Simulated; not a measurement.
# Sm2Rh2, r2SCAN: a self-consistent calculation at fixed positions

Program: an electronic-structure code (development build), plane waves with its own PAW datasets. The cell matches entry 1522389 of the Crystallography Open Database, at 1.008 times its volume per atom.

## Input

Lengths are in Å, energies in eV and positions fractional. Keys for the starting density, mixing and convergence are left out.

```yaml
crystal:
  lattice:
    - [6.95111224, 0.0, 0.0]
    - [0.0, 3.47555612, 0.0]
    - [0.0, 0.0, 3.47555612]
  atoms:
    - { symbol: Sm, position: [0.25, 0.5, 0.5] }
    - { symbol: Sm, position: [0.75, 0.5, 0.5] }
    - { symbol: Rh, position: [0.0, 0.0, 0.0] }
    - { symbol: Rh, position: [0.5, 0.0, 0.0] }
kpoints:
  mp_grid: { grid: [3, 5, 5], shift: [0.5, 0.0, 0.0] }
magnetization:
  spin_polarized: true
scf:
  occupations: { method: methfessel_paxton, width: 0.0537 }
hamiltonian:
  pseudopotentials: { kind: paw }
  xc: r2scan
basis:
  ecutwfc: 500
```

## Result

- Free energy: -29349.0511 eV per cell, -7337.2628 eV per atom (its zero depends on the PAW datasets)
- Energy extrapolated to zero smearing: -29349.0508 eV per cell
- Valence electrons: 66
- k-points at the start of the run: 38 (the crystal's symmetry wasn't imposed)
- Spin: collinear
- Total spin moment of the cell: about 10.6 μB

Electrons near each atom are the smooth valence density's integral over a sphere (radii in Å: Sm 1.40, Rh 1.40). The spheres may overlap, only waves up to 11 Å⁻¹ are summed, and the values aren't ionic charges. The spin moments are the program's own, from other spheres that don't overlap.

| Atom | Electrons | Spin moment, μB |
|---|---|---|
| Sm 1 | 13.81 | 5.38 |
| Sm 2 | 13.81 | 5.38 |
| Rh 3 | 16.25 | -0.33 |
| Rh 4 | 16.25 | -0.33 |

Long-wave Fourier components of the smooth valence density, as its integral over the cell times exp(-iG·r), in electrons:

| h k l | d, Å | Re | Im |
|---|---|---|---|
| 0 0 1 | 3.476 | 4.35 | 0.00 |
| 0 1 0 | 3.476 | 4.33 | 0.00 |
| 2 0 0 | 3.476 | 4.34 | 0.00 |
| 0 1 1 | 2.458 | 31.5 | 0.00 |
| 0 1 -1 | 2.458 | 31.5 | 0.00 |
| 2 0 1 | 2.458 | 31.5 | 0.00 |
| 2 0 -1 | 2.458 | 31.5 | 0.00 |
| 2 1 0 | 2.458 | 31.5 | 0.00 |
| 2 -1 0 | 2.458 | 31.5 | 0.00 |
| 2 1 1 | 2.007 | 2.93 | 0.00 |
| 2 1 -1 | 2.007 | 2.93 | 0.00 |
| 2 -1 1 | 2.007 | 2.98 | 0.00 |
| 2 -1 -1 | 2.007 | 2.98 | 0.00 |
| 0 0 2 | 1.738 | 18.0 | 0.00 |

This state isn't known to be the ground state. An open f shell has many self-consistent states, and a run often ends in a higher one.
